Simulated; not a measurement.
# Cl3CsRb, PBE: a self-consistent calculation at fixed positions

Program: an electronic-structure code (development build), plane waves with its own PAW datasets. The cell is a known structure type with other elements put in, at an estimated volume. It was generated, and needn't be a real material.

## Input

Lengths are in Å, energies in eV and positions fractional. Keys for the starting density, mixing and convergence are left out.

```yaml
crystal:
  lattice:
    - [5.779223, 0.0, 0.0]
    - [0.0, 5.779223, 0.0]
    - [0.0, 0.0, 5.779223]
  atoms:
    - { symbol: Cl, position: [0.0, 0.5, 0.5] }
    - { symbol: Cl, position: [0.5, 0.0, 0.5] }
    - { symbol: Cl, position: [0.5, 0.5, 0.0] }
    - { symbol: Cs, position: [0.0, 0.0, 0.0] }
    - { symbol: Rb, position: [0.5, 0.5, 0.5] }
kpoints:
  mp_grid: { grid: [3, 3, 3], shift: [0.0, 0.0, 0.0] }
magnetization:
  spin_polarized: false
scf:
  occupations: { method: tetrahedron }
  lower_state_search: "off"
hamiltonian:
  pseudopotentials: { kind: paw }
  xc: pbe
basis:
  ecutwfc: 420
```

## Result

- Free energy: -12182.7801 eV per cell, -2436.5560 eV per atom (its zero depends on the PAW datasets)
- Valence electrons: 39
- k-points at the start of the run: 4
- Spin: not polarised

Electrons near each atom are the smooth valence density's integral over a sphere (radii in Å: Cl 1.28, Cs 1.40, Rb 1.40). The spheres may overlap, only waves up to 11 Å⁻¹ are summed, and the values aren't ionic charges.

| Atom | Electrons |
|---|---|
| Cl 1 | 6.12 |
| Cl 2 | 6.12 |
| Cl 3 | 6.12 |
| Cs 4 | 6.66 |
| Rb 5 | 7.55 |

Long-wave Fourier components of the smooth valence density, as its integral over the cell times exp(-iG·r), in electrons:

| h k l | d, Å | Re | Im |
|---|---|---|---|
| 0 0 1 | 5.779 | -6.57 | 0.00 |
| 0 1 0 | 5.779 | -6.57 | 0.00 |
| 1 0 0 | 5.779 | -6.57 | 0.00 |
| 0 1 1 | 4.087 | 5.50 | 0.00 |
| 0 1 -1 | 4.087 | 5.50 | 0.00 |
| 1 0 1 | 4.087 | 5.50 | 0.00 |
| 1 0 -1 | 4.087 | 5.50 | 0.00 |
| 1 1 0 | 4.087 | 5.50 | 0.00 |
| 1 -1 0 | 4.087 | 5.50 | 0.00 |
| 1 1 1 | 3.337 | 11.0 | 0.00 |
| 1 1 -1 | 3.337 | 11.0 | 0.00 |
| 1 -1 1 | 3.337 | 11.0 | 0.00 |
| 1 -1 -1 | 3.337 | 11.0 | 0.00 |
| 0 0 2 | 2.890 | 16.7 | 0.00 |

This state isn't known to be the ground state.
